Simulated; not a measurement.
# Mn2Cl3, a composed functional: a self-consistent calculation at fixed positions

Program: an electronic-structure code (development build), plane waves with its own PAW datasets. The cell is a crystal's, with a point defect. It was generated, and needn't be a real material.

## Input

Lengths are in Å, energies in eV and positions fractional. Keys for the starting density, mixing and convergence are left out.

```yaml
crystal:
  lattice:
    - [5.561233, 3.201967, -0.019048]
    - [-1.840006, 3.178172, 0.000955]
    - [1.837944, 1.059945, 5.791925]
  atoms:
    - { symbol: Mn, position: [0.984523, 0.013317, 0.007243] }
    - { symbol: Mn, position: [0.495747, 0.509466, 0.000828] }
    - { symbol: Cl, position: [0.26144, 0.538317, 0.748466] }
    - { symbol: Cl, position: [0.280443, 0.039174, 0.260761] }
    - { symbol: Cl, position: [0.741718, 0.466479, 0.28319] }
kpoints:
  mp_grid: { grid: [3, 5, 3], shift: [0.5, 0.5, 0.0] }
magnetization:
  spin_polarized: false
scf:
  occupations: { method: fermi_dirac }
  lower_state_search: "off"
hamiltonian:
  pseudopotentials: { kind: paw }
  xc: { exchange: rpbe, correlation: lyp }
basis:
  ecutwfc: 420
```

## Result

- Free energy: -11060.3227 eV per cell, -2212.0645 eV per atom (its zero depends on the PAW datasets)
- Energy extrapolated to zero smearing: -11060.0646 eV per cell
- Valence electrons: 51
- k-points at the start of the run: 23
- Spin: not polarised

Electrons near each atom are the smooth valence density's integral over a sphere (radii in Å: Mn 1.40, Cl 1.28). The spheres may overlap, only waves up to 11 Å⁻¹ are summed, and the values aren't ionic charges.

| Atom | Electrons |
|---|---|
| Mn 1 | 13.82 |
| Mn 2 | 13.90 |
| Cl 3 | 6.17 |
| Cl 4 | 6.16 |
| Cl 5 | 6.15 |

Long-wave Fourier components of the smooth valence density, as its integral over the cell times exp(-iG·r), in electrons:

| h k l | d, Å | Re | Im |
|---|---|---|---|
| 1 0 0 | 6.032 | -1.91 | -4.87 |
| 0 0 1 | 5.798 | 24.9 | -6.44 |
| 1 0 1 | 5.149 | 5.66 | 0.62 |
| 0 1 0 | 3.672 | -4.32 | -1.25 |
| 1 0 -1 | 3.610 | -4.38 | -0.10 |
| 2 0 1 | 3.152 | 22.6 | 5.48 |
| 1 -1 0 | 3.140 | 20.0 | -0.86 |
| 1 1 0 | 3.133 | 21.7 | -3.57 |
| 0 1 1 | 3.103 | -2.08 | -4.06 |
| 0 1 -1 | 3.102 | 3.02 | 3.94 |
| 1 0 2 | 3.051 | 0.05 | 3.59 |
| 2 0 0 | 3.016 | 10.3 | 4.15 |
| 1 -1 1 | 2.992 | 10.4 | 2.90 |
| 1 1 1 | 2.988 | 10.9 | 1.81 |

This state isn't known to be the ground state.
